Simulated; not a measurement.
# Ni5Yb, r2SCAN: a self-consistent calculation at fixed positions

Program: an electronic-structure code (development build), plane waves with its own PAW datasets. The cell matches entry 1537958 of the Crystallography Open Database, at 0.962 times its volume per atom.

## Input

Lengths are in Å, energies in eV and positions fractional. Keys for the starting density, mixing and convergence are left out.

```yaml
crystal:
  lattice:
    - [4.78549272, 0.0, 0.0]
    - [-2.39274636, 4.14436307, 0.0]
    - [0.0, 0.0, 3.91172316]
  atoms:
    - { symbol: Ni, position: [0.5, 0.0, 0.5] }
    - { symbol: Ni, position: [0.5, 0.5, 0.5] }
    - { symbol: Ni, position: [0.0, 0.5, 0.5] }
    - { symbol: Yb, position: [0.0, 0.0, 0.0] }
    - { symbol: Ni, position: [0.3333, 0.6667, 0.0] }
    - { symbol: Ni, position: [0.6666, 0.3333, 0.0] }
kpoints:
  mp_grid: { grid: [4, 4, 5], shift: [0.0, 0.0, 0.5] }
magnetization:
  spin_polarized: false
scf:
  occupations: { method: fermi_dirac, width: 0.0539 }
  lower_state_search: standard
hamiltonian:
  pseudopotentials: { kind: paw }
  xc: r2scan
basis:
  ecutwfc: 500
```

## Result

- Free energy: -43033.2893 eV per cell, -7172.2149 eV per atom (its zero depends on the PAW datasets)
- Energy extrapolated to zero smearing: -43033.2228 eV per cell
- Valence electrons: 114
- k-points at the start of the run: 21
- Spin: not polarised

Electrons near each atom are the smooth valence density's integral over a sphere (radii in Å: Ni 1.38, Yb 1.40). The spheres may overlap, only waves up to 11 Å⁻¹ are summed, and the values aren't ionic charges.

| Atom | Electrons |
|---|---|
| Ni 1 | 17.99 |
| Ni 2 | 17.99 |
| Ni 3 | 17.99 |
| Yb 4 | 22.28 |
| Ni 5 | 17.99 |
| Ni 6 | 17.99 |

Long-wave Fourier components of the smooth valence density, as its integral over the cell times exp(-iG·r), in electrons:

| h k l | d, Å | Re | Im |
|---|---|---|---|
| 0 1 0 | 4.144 | -11.6 | 0.00 |
| 1 0 0 | 4.144 | -11.6 | 0.00 |
| 1 -1 0 | 4.144 | -11.6 | 0.00 |
| 0 0 1 | 3.912 | 3.69 | 0.00 |
| 0 1 1 | 2.845 | 15.9 | 0.00 |
| 0 1 -1 | 2.845 | 15.9 | 0.00 |
| 1 0 1 | 2.845 | 15.9 | 0.00 |
| 1 0 -1 | 2.845 | 15.9 | 0.00 |
| 1 -1 1 | 2.845 | 15.9 | 0.00 |
| 1 -1 -1 | 2.845 | 15.9 | 0.00 |
| 1 1 0 | 2.393 | 25.9 | 0.01 |
| 1 -2 0 | 2.393 | 25.9 | 0.01 |
| 2 -1 0 | 2.393 | 25.9 | 0.02 |
| 0 2 0 | 2.072 | 33.8 | 0.00 |

This state isn't known to be the ground state.
